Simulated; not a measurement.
# Y2SrNiO5, a composed functional: a self-consistent calculation at fixed positions

Program: an electronic-structure code (development build), plane waves with its own PAW datasets. The cell is a known structure type with other elements put in, at an estimated volume. It was generated, and needn't be a real material.

## Input

Lengths are in Å, energies in eV and positions fractional. Keys for the starting density, mixing and convergence are left out.

```yaml
crystal:
  lattice:
    - [0.0, 5.626035, 0.0]
    - [3.671276, 0.0, 0.0]
    - [1.835638, 2.813018, -5.535718]
  atoms:
    - { symbol: "Y", position: [0.7022, 0.2022, 0.5956] }
    - { symbol: "Y", position: [0.2978, 0.7978, 0.4044] }
    - { symbol: Sr, position: [0.0, 0.0, 0.0] }
    - { symbol: Ni, position: [0.5, 0.5, 0.0] }
    - { symbol: O, position: [0.1103, 0.3504, 0.2992] }
    - { symbol: O, position: [0.5905, 0.3504, 0.2992] }
    - { symbol: O, position: [0.8897, 0.6496, 0.7008] }
    - { symbol: O, position: [0.4095, 0.6496, 0.7008] }
    - { symbol: O, position: [0.5, 0.0, 0.0] }
kpoints:
  mp_grid: { grid: [4, 5, 3], shift: [0.0, 0.5, 0.0] }
magnetization:
  spin_polarized: false
scf:
  occupations: { method: fermi_dirac, width: 0.0122 }
  lower_state_search: "off"
hamiltonian:
  pseudopotentials: { kind: paw }
  xc: { exchange: r2scan, correlation: pbe }
basis:
  ecutwfc: 500
```

## Result

- Free energy: -19974.4208 eV per cell, -2219.3801 eV per atom (its zero depends on the PAW datasets)
- Energy extrapolated to zero smearing: -19974.4177 eV per cell
- Valence electrons: 80
- k-points at the start of the run: 31
- Spin: not polarised

Electrons near each atom are the smooth valence density's integral over a sphere (radii in Å: Y 1.40, Sr 1.40, Ni 1.38, O 0.95). The spheres may overlap, only waves up to 11 Å⁻¹ are summed, and the values aren't ionic charges.

| Atom | Electrons |
|---|---|
| Y 1 | 9.14 |
| Y 2 | 9.14 |
| Sr 3 | 7.96 |
| Ni 4 | 18.39 |
| O 5 | 5.75 |
| O 6 | 5.76 |
| O 7 | 5.75 |
| O 8 | 5.76 |
| O 9 | 5.90 |

Long-wave Fourier components of the smooth valence density, as its integral over the cell times exp(-iG·r), in electrons:

| h k l | d, Å | Re | Im |
|---|---|---|---|
| 0 0 1 | 5.536 | 8.69 | 0.00 |
| 1 0 0 | 5.016 | -20.0 | 0.00 |
| 1 0 1 | 5.016 | -20.0 | 0.00 |
| 0 1 0 | 3.485 | -12.2 | 0.00 |
| 0 1 1 | 3.485 | -12.2 | 0.00 |
| 1 0 2 | 3.086 | -3.89 | 0.00 |
| 1 0 -1 | 3.086 | -3.89 | 0.00 |
| 1 -1 0 | 3.075 | 3.92 | 0.00 |
| 1 1 1 | 3.075 | 3.92 | 0.00 |
| 2 0 1 | 2.813 | 14.1 | 0.00 |
| 0 0 2 | 2.768 | 10.9 | 0.00 |
| 1 1 0 | 2.688 | 20.0 | 0.00 |
| 1 1 2 | 2.688 | 20.0 | 0.00 |
| 1 -1 1 | 2.688 | 20.0 | 0.00 |

This state isn't known to be the ground state.
